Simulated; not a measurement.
# Ir2O4, PBE: a self-consistent calculation at fixed positions

Program: an electronic-structure code (development build), plane waves with its own PAW datasets. The cell is a known structure type with other elements put in, at an estimated volume. It was generated, and needn't be a real material.

## Input

Lengths are in Å, energies in eV and positions fractional. Keys for the starting density, mixing and convergence are left out.

```yaml
crystal:
  lattice:
    - [4.546044, 0.0, 0.0]
    - [0.0, 4.546044, 0.0]
    - [0.0, 0.0, 3.143015]
  atoms:
    - { symbol: Ir, position: [0.0, 0.0, 0.0] }
    - { symbol: Ir, position: [0.5, 0.5, 0.5] }
    - { symbol: O, position: [0.3056, 0.3056, 0.0] }
    - { symbol: O, position: [0.1944, 0.8056, 0.5] }
    - { symbol: O, position: [0.6944, 0.6944, 0.0] }
    - { symbol: O, position: [0.8056, 0.1944, 0.5] }
kpoints:
  mp_grid: { grid: [4, 4, 6], shift: [0.5, 0.5, 0.5] }
magnetization:
  spin_polarized: false
scf:
  occupations: { method: fermi_dirac }
  lower_state_search: "off"
hamiltonian:
  pseudopotentials: { kind: paw }
  xc: pbe
basis:
  ecutwfc: 420
```

## Result

- Free energy: -26135.2814 eV per cell, -4355.8802 eV per atom (its zero depends on the PAW datasets)
- Energy extrapolated to zero smearing: -26135.2315 eV per cell
- Valence electrons: 58
- k-points at the start of the run: 9
- Spin: not polarised

Electrons near each atom are the smooth valence density's integral over a sphere (radii in Å: Ir 1.40, O 0.95). The spheres may overlap, only waves up to 11 Å⁻¹ are summed, and the values aren't ionic charges.

| Atom | Electrons |
|---|---|
| Ir 1 | 16.52 |
| Ir 2 | 16.52 |
| O 3 | 5.76 |
| O 4 | 5.76 |
| O 5 | 5.76 |
| O 6 | 5.76 |

Long-wave Fourier components of the smooth valence density, as its integral over the cell times exp(-iG·r), in electrons:

| h k l | d, Å | Re | Im |
|---|---|---|---|
| 1 1 0 | 3.215 | 22.9 | 0.00 |
| 1 -1 0 | 3.215 | 22.9 | 0.00 |
| 0 1 1 | 2.585 | 11.3 | 0.00 |
| 0 1 -1 | 2.585 | 11.3 | 0.00 |
| 1 0 1 | 2.585 | 11.3 | 0.00 |
| 1 0 -1 | 2.585 | 11.3 | 0.00 |
| 0 2 0 | 2.273 | 3.50 | 0.00 |
| 2 0 0 | 2.273 | 3.50 | 0.00 |
| 1 1 1 | 2.247 | -12.1 | 0.00 |
| 1 1 -1 | 2.247 | -12.1 | 0.00 |
| 1 -1 1 | 2.247 | 12.1 | 0.00 |
| 1 -1 -1 | 2.247 | 12.1 | 0.00 |
| 1 2 0 | 2.033 | 7.44 | 0.00 |
| 1 -2 0 | 2.033 | -7.44 | 0.00 |

This state isn't known to be the ground state.
